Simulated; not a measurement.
# Ni2Ag2O4, r2SCAN +U: a self-consistent calculation at fixed positions

Program: an electronic-structure code (development build), plane waves with its own PAW datasets. The cell matches entry 1509486 of the Crystallography Open Database, at 0.981 times its volume per atom.

## Input

Lengths are in Å, energies in eV and positions fractional. Keys for the starting density, mixing and convergence are left out.

```yaml
crystal:
  lattice:
    - [2.9201008, 1.68592849, 12.16790801]
    - [-1.4600504, 0.84296425, 6.08395401]
    - [0.0, -1.68591856, 6.08395401]
  atoms:
    - { symbol: Ni, position: [0.25, 0.5, 0.5] }
    - { symbol: Ni, position: [0.75, 0.5, 0.5] }
    - { symbol: Ag, position: [0.0, 0.0, 0.0] }
    - { symbol: Ag, position: [0.5, 0.0, 0.0] }
    - { symbol: O, position: [0.05775, 0.1155, 0.1155] }
    - { symbol: O, position: [0.55775, 0.1155, 0.1155] }
    - { symbol: O, position: [0.44225, 0.8845, 0.8845] }
    - { symbol: O, position: [0.94225, 0.8845, 0.8845] }
kpoints:
  mp_grid: { grid: [4, 7, 7], shift: [0.5, 0.0, 0.0] }
magnetization:
  spin_polarized: true
scf:
  occupations: { method: gaussian, width: 0.1706 }
hamiltonian:
  pseudopotentials: { kind: paw }
  xc: r2scan
  hubbard:
    projectors: all-electron-ortho-atomic
    sites: [{ species: Ni, l: d, u: 4.42, j: 0.82 }]
basis:
  ecutwfc: 500
```

## Result

- Free energy: -29166.5914 eV per cell, -3645.8239 eV per atom (its zero depends on the PAW datasets)
- Energy extrapolated to zero smearing: -29166.5729 eV per cell
- Valence electrons: 98
- k-points at the start of the run: 56
- Spin: collinear
- Total spin moment of the cell: about 2.0 μB

Electrons near each atom are the smooth valence density's integral over a sphere (radii in Å: Ni 1.38, Ag 1.40, O 0.95). The spheres may overlap, only waves up to 11 Å⁻¹ are summed, and the values aren't ionic charges. The spin moments are the program's own, from other spheres that don't overlap.

| Atom | Electrons | Spin moment, μB |
|---|---|---|
| Ni 1 | 18.55 | 1.32 |
| Ni 2 | 18.55 | 1.32 |
| Ag 3 | 18.09 | -0.07 |
| Ag 4 | 18.09 | -0.07 |
| O 5 | 5.71 | -0.16 |
| O 6 | 5.71 | -0.16 |
| O 7 | 5.71 | -0.16 |
| O 8 | 5.71 | -0.16 |

Long-wave Fourier components of the smooth valence density, as its integral over the cell times exp(-iG·r), in electrons:

| h k l | d, Å | Re | Im |
|---|---|---|---|
| 2 1 1 | 6.084 | -11.9 | 0.00 |
| 4 2 2 | 3.042 | 46.2 | 0.00 |
| 0 0 1 | 2.505 | 8.83 | 0.00 |
| 0 1 0 | 2.505 | 8.83 | 0.00 |
| 2 0 0 | 2.505 | 8.83 | 0.00 |
| 2 1 0 | 2.437 | 46.9 | 0.00 |
| 2 0 1 | 2.437 | 46.9 | 0.00 |
| 0 1 1 | 2.437 | 46.9 | 0.00 |
| 4 1 1 | 2.212 | 28.4 | 0.00 |
| 2 1 2 | 2.212 | 28.4 | 0.00 |
| 2 2 1 | 2.212 | 28.4 | 0.00 |
| 4 1 2 | 2.079 | -15.0 | 0.00 |
| 4 2 1 | 2.079 | -15.0 | 0.00 |
| 2 2 2 | 2.079 | -15.0 | 0.00 |

This state isn't known to be the ground state.
